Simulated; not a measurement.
# CoBr2, r2SCAN: a self-consistent calculation at fixed positions

Program: an electronic-structure code (development build), plane waves with its own PAW datasets. The cell matches entry 9016149 of the Crystallography Open Database, at 1.048 times its volume per atom.

## Input

Lengths are in Å, energies in eV and positions fractional. Keys for the starting density, mixing and convergence are left out.

```yaml
crystal:
  lattice:
    - [3.78607599, 0.0, 0.0]
    - [-1.893038, 3.27883524, 0.0]
    - [0.0, 0.0, 6.26510268]
  atoms:
    - { symbol: Co, position: [0.0, 0.0, 0.0] }
    - { symbol: Br, position: [0.33333, 0.66667, 0.25] }
    - { symbol: Br, position: [0.66667, 0.33333, 0.75] }
kpoints:
  mp_grid: { grid: [6, 6, 3], shift: [0.0, 0.0, 0.0] }
magnetization:
  spin_polarized: false
scf:
  occupations: { method: fermi_dirac }
  lower_state_search: "off"
hamiltonian:
  pseudopotentials: { kind: paw }
  xc: r2scan
basis:
  ecutwfc: 500
```

## Result

- Free energy: -10717.4480 eV per cell, -3572.4827 eV per atom (its zero depends on the PAW datasets)
- Energy extrapolated to zero smearing: -10717.3549 eV per cell
- Valence electrons: 31
- k-points at the start of the run: 17
- Spin: not polarised

Electrons near each atom are the smooth valence density's integral over a sphere (radii in Å: Co 1.39, Br 1.40). The spheres may overlap, only waves up to 11 Å⁻¹ are summed, and the values aren't ionic charges.

| Atom | Electrons |
|---|---|
| Co 1 | 15.99 |
| Br 2 | 6.02 |
| Br 3 | 6.02 |

Long-wave Fourier components of the smooth valence density, as its integral over the cell times exp(-iG·r), in electrons:

| h k l | d, Å | Re | Im |
|---|---|---|---|
| 0 0 1 | 6.265 | 15.6 | 0.00 |
| 0 1 0 | 3.279 | 9.74 | 0.00 |
| 1 0 0 | 3.279 | 9.74 | 0.00 |
| 1 -1 0 | 3.279 | 9.74 | 0.00 |
| 0 0 2 | 3.133 | 6.67 | 0.00 |
| 0 1 1 | 2.905 | 16.9 | 0.00 |
| 0 1 -1 | 2.905 | 7.68 | 0.00 |
| 1 -1 1 | 2.905 | 16.9 | 0.00 |
| 1 -1 -1 | 2.905 | 7.68 | 0.00 |
| 1 0 1 | 2.905 | 7.68 | 0.00 |
| 1 0 -1 | 2.905 | 16.9 | 0.00 |
| 0 1 2 | 2.265 | 11.9 | 0.00 |
| 0 1 -2 | 2.265 | 11.9 | 0.00 |
| 1 0 2 | 2.265 | 11.9 | 0.00 |

This state isn't known to be the ground state.
